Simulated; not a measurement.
# CsNiDy2O5, a composed functional: a self-consistent calculation at fixed positions

Program: an electronic-structure code (development build), plane waves with its own PAW datasets. The cell is a known structure type with other elements put in, at an estimated volume. It was generated, and needn't be a real material.

## Input

Lengths are in Å, energies in eV and positions fractional. Keys for the starting density, mixing and convergence are left out.

```yaml
crystal:
  lattice:
    - [0.0, 5.90379, 0.0]
    - [3.855808, 0.0, 0.0]
    - [1.927904, 2.951895, -5.800573]
  atoms:
    - { symbol: Cs, position: [0.0, 0.0, 0.0] }
    - { symbol: Ni, position: [0.5, 0.5, 0.0] }
    - { symbol: Dy, position: [0.7029, 0.2029, 0.5942] }
    - { symbol: Dy, position: [0.2971, 0.7971, 0.4058] }
    - { symbol: O, position: [0.112, 0.352, 0.296] }
    - { symbol: O, position: [0.592, 0.352, 0.296] }
    - { symbol: O, position: [0.888, 0.648, 0.704] }
    - { symbol: O, position: [0.408, 0.648, 0.704] }
    - { symbol: O, position: [0.5, 0.0, 0.0] }
kpoints:
  mp_grid: { grid: [4, 5, 3], shift: [0.0, 0.5, 0.0] }
magnetization:
  spin_polarized: false
scf:
  occupations: { method: gaussian, width: 0.1847 }
  lower_state_search: "off"
hamiltonian:
  pseudopotentials: { kind: paw }
  xc: { exchange: { b88: 0.11, rpw86: 0.89 }, correlation: pbe }
basis:
  ecutwfc: 420
```

## Result

- Free energy: -35783.7613 eV per cell, -3975.9735 eV per atom (its zero depends on the PAW datasets)
- Energy extrapolated to zero smearing: -35783.3698 eV per cell
- Valence electrons: 97
- k-points at the start of the run: 31
- Spin: not polarised

Electrons near each atom are the smooth valence density's integral over a sphere (radii in Å: Cs 1.40, Ni 1.38, Dy 1.40, O 0.95). The spheres may overlap, only waves up to 11 Å⁻¹ are summed, and the values aren't ionic charges.

| Atom | Electrons |
|---|---|
| Cs 1 | 6.75 |
| Ni 2 | 17.70 |
| Dy 3 | 17.87 |
| Dy 4 | 17.87 |
| O 5 | 5.58 |
| O 6 | 5.58 |
| O 7 | 5.58 |
| O 8 | 5.58 |
| O 9 | 5.69 |

Long-wave Fourier components of the smooth valence density, as its integral over the cell times exp(-iG·r), in electrons:

| h k l | d, Å | Re | Im |
|---|---|---|---|
| 0 0 1 | 5.801 | -6.24 | 0.00 |
| 1 0 0 | 5.262 | -26.0 | 0.00 |
| 1 0 1 | 5.262 | -26.0 | 0.00 |
| 0 1 0 | 3.659 | -9.09 | 0.00 |
| 0 1 1 | 3.659 | -9.09 | 0.00 |
| 1 0 2 | 3.235 | 6.62 | 0.00 |
| 1 0 -1 | 3.235 | 6.62 | 0.00 |
| 1 1 1 | 3.228 | -12.7 | 0.00 |
| 1 -1 0 | 3.228 | -12.7 | 0.00 |
| 2 0 1 | 2.952 | 27.8 | 0.00 |
| 0 0 2 | 2.900 | 14.9 | 0.00 |
| 1 1 0 | 2.821 | 31.1 | 0.00 |
| 1 1 2 | 2.821 | 31.1 | 0.00 |
| 1 -1 1 | 2.821 | 31.1 | 0.00 |

This state isn't known to be the ground state.
